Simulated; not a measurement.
# RhSe2, RPBE: a self-consistent calculation at fixed positions

Program: an electronic-structure code (development build), plane waves with its own PAW datasets. The cell is a known structure type with other elements put in, then strained and with its atoms displaced. It was generated, and needn't be a real material.

## Input

Lengths are in Å, energies in eV and positions fractional. Keys for the starting density, mixing and convergence are left out.

```yaml
crystal:
  lattice:
    - [3.811453, -0.082786, 0.032546]
    - [-1.977421, 3.258576, -0.072569]
    - [0.044917, -0.089714, 5.070906]
  atoms:
    - { symbol: Rh, position: [0.981973, 0.962656, 0.992579] }
    - { symbol: Se, position: [0.329758, 0.681404, 0.248092] }
    - { symbol: Se, position: [0.655845, 0.330275, 0.747596] }
kpoints:
  mp_grid: { grid: [6, 6, 4], shift: [0.5, 0.5, 0.5] }
magnetization:
  spin_polarized: false
scf:
  occupations: { method: fermi_dirac, width: 0.0146 }
  lower_state_search: "off"
hamiltonian:
  pseudopotentials: { kind: paw }
  xc: rpbe
basis:
  ecutwfc: 420
```

## Result

- Free energy: -17361.4324 eV per cell, -5787.1441 eV per atom (its zero depends on the PAW datasets)
- Energy extrapolated to zero smearing: -17361.4312 eV per cell
- Valence electrons: 49
- k-points at the start of the run: 72
- Spin: not polarised

Electrons near each atom are the smooth valence density's integral over a sphere (radii in Å: Rh 1.40, Se 1.40). The spheres may overlap, only waves up to 11 Å⁻¹ are summed, and the values aren't ionic charges.

| Atom | Electrons |
|---|---|
| Rh 1 | 16.41 |
| Se 2 | 14.97 |
| Se 3 | 15.03 |

Long-wave Fourier components of the smooth valence density, as its integral over the cell times exp(-iG·r), in electrons:

| h k l | d, Å | Re | Im |
|---|---|---|---|
| 0 0 1 | 5.068 | 14.2 | 0.66 |
| 1 -1 0 | 3.341 | -0.63 | -2.40 |
| 1 0 0 | 3.216 | -0.50 | 0.75 |
| 0 1 0 | 3.213 | 0.81 | 3.01 |
| 1 -1 1 | 2.832 | 27.7 | 0.91 |
| 0 1 -1 | 2.757 | -8.50 | 2.79 |
| 1 -1 -1 | 2.749 | -7.53 | -2.86 |
| 1 0 -1 | 2.720 | 27.0 | 1.20 |
| 1 0 1 | 2.711 | -7.61 | 0.55 |
| 0 1 1 | 2.672 | 27.0 | 2.28 |
| 0 0 2 | 2.534 | -10.1 | 0.34 |
| 1 -1 2 | 2.051 | 15.2 | 0.71 |
| 0 1 -2 | 2.024 | 13.9 | 0.52 |
| 1 0 -2 | 1.994 | 14.6 | 0.27 |

This state isn't known to be the ground state.
